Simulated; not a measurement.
# P8Pa6, r2SCAN: a self-consistent calculation at fixed positions

Program: an electronic-structure code (development build), plane waves with its own PAW datasets. The cell matches entry 1539336 of the Crystallography Open Database, at 1.007 times its volume per atom. It carries a charge of -2 e.

## Input

Lengths are in Å, energies in eV and positions fractional. Keys for the starting density, mixing and convergence are left out.

```yaml
crystal:
  lattice:
    - [-4.130571, 4.130571, 4.130571]
    - [4.130571, -4.130571, 4.130571]
    - [4.130571, 4.130571, -4.130571]
  atoms:
    - { symbol: P, position: [0.166, 0.166, 0.166] }
    - { symbol: P, position: [0.834, 0.5, 0.0] }
    - { symbol: P, position: [0.5, 0.0, 0.334] }
    - { symbol: P, position: [0.0, 0.834, 0.5] }
    - { symbol: P, position: [0.334, 0.5, 0.0] }
    - { symbol: P, position: [0.666, 0.666, 0.666] }
    - { symbol: P, position: [0.0, 0.334, 0.5] }
    - { symbol: P, position: [0.5, 0.0, 0.834] }
    - { symbol: Pa, position: [0.25, 0.625, 0.375] }
    - { symbol: Pa, position: [0.375, 0.25, 0.625] }
    - { symbol: Pa, position: [0.75, 0.875, 0.125] }
    - { symbol: Pa, position: [0.125, 0.75, 0.875] }
    - { symbol: Pa, position: [0.625, 0.375, 0.25] }
    - { symbol: Pa, position: [0.875, 0.125, 0.75] }
kpoints:
  mp_grid: { grid: [3, 3, 3], shift: [0.5, 0.5, 0.5] }
magnetization:
  spin_polarized: false
scf:
  occupations: { method: fermi_dirac, width: 0.0674 }
  lower_state_search: "off"
hamiltonian:
  pseudopotentials: { kind: paw }
  xc: r2scan
total_charge: -2
basis:
  ecutwfc: 500
```

## Result

- Free energy: -88007.3430 eV per cell, -6286.2388 eV per atom (its zero depends on the PAW datasets)
- Energy extrapolated to zero smearing: -88007.2356 eV per cell
- Valence electrons: 120
- k-points at the start of the run: 4
- Spin: not polarised

Electrons near each atom are the smooth valence density's integral over a sphere (radii in Å: P 1.39, Pa 1.40). The spheres may overlap, only waves up to 11 Å⁻¹ are summed, and the values aren't ionic charges.

| Atom | Electrons |
|---|---|
| P 1 | 4.89 |
| P 2 | 4.89 |
| P 3 | 4.89 |
| P 4 | 4.89 |
| P 5 | 4.89 |
| P 6 | 4.89 |
| P 7 | 4.89 |
| P 8 | 4.89 |
| Pa 9 | 9.82 |
| Pa 10 | 9.82 |
| Pa 11 | 9.82 |
| Pa 12 | 9.82 |
| Pa 13 | 9.82 |
| Pa 14 | 9.82 |

Long-wave Fourier components of the smooth valence density, as the integral over the cell of the density times exp(-iG·r), in electrons:

| h k l | d, Å | Re | Im |
|---|---|---|---|
| 0 1 1 | 3.373 | 4.45 | 12.0 |
| 0 1 -2 | 3.373 | 4.45 | 12.0 |
| 0 2 -1 | 3.373 | -4.45 | 12.0 |
| 1 0 1 | 3.373 | 4.45 | 12.0 |
| 1 0 -2 | 3.373 | -4.45 | -12.0 |
| 1 1 0 | 3.373 | 4.45 | 12.0 |
| 1 1 -2 | 3.373 | -4.45 | -12.0 |
| 1 -2 0 | 3.373 | 4.45 | 12.0 |
| 1 -2 1 | 3.373 | -4.45 | -12.0 |
| 2 0 -1 | 3.373 | 4.45 | -12.0 |
| 2 -1 0 | 3.373 | -4.45 | 12.0 |
| 2 -1 -1 | 3.373 | -4.45 | 12.0 |
| 0 0 2 | 2.921 | -5.23 | 0.00 |
| 0 2 0 | 2.921 | -5.23 | 0.00 |

This state isn't known to be the ground state.
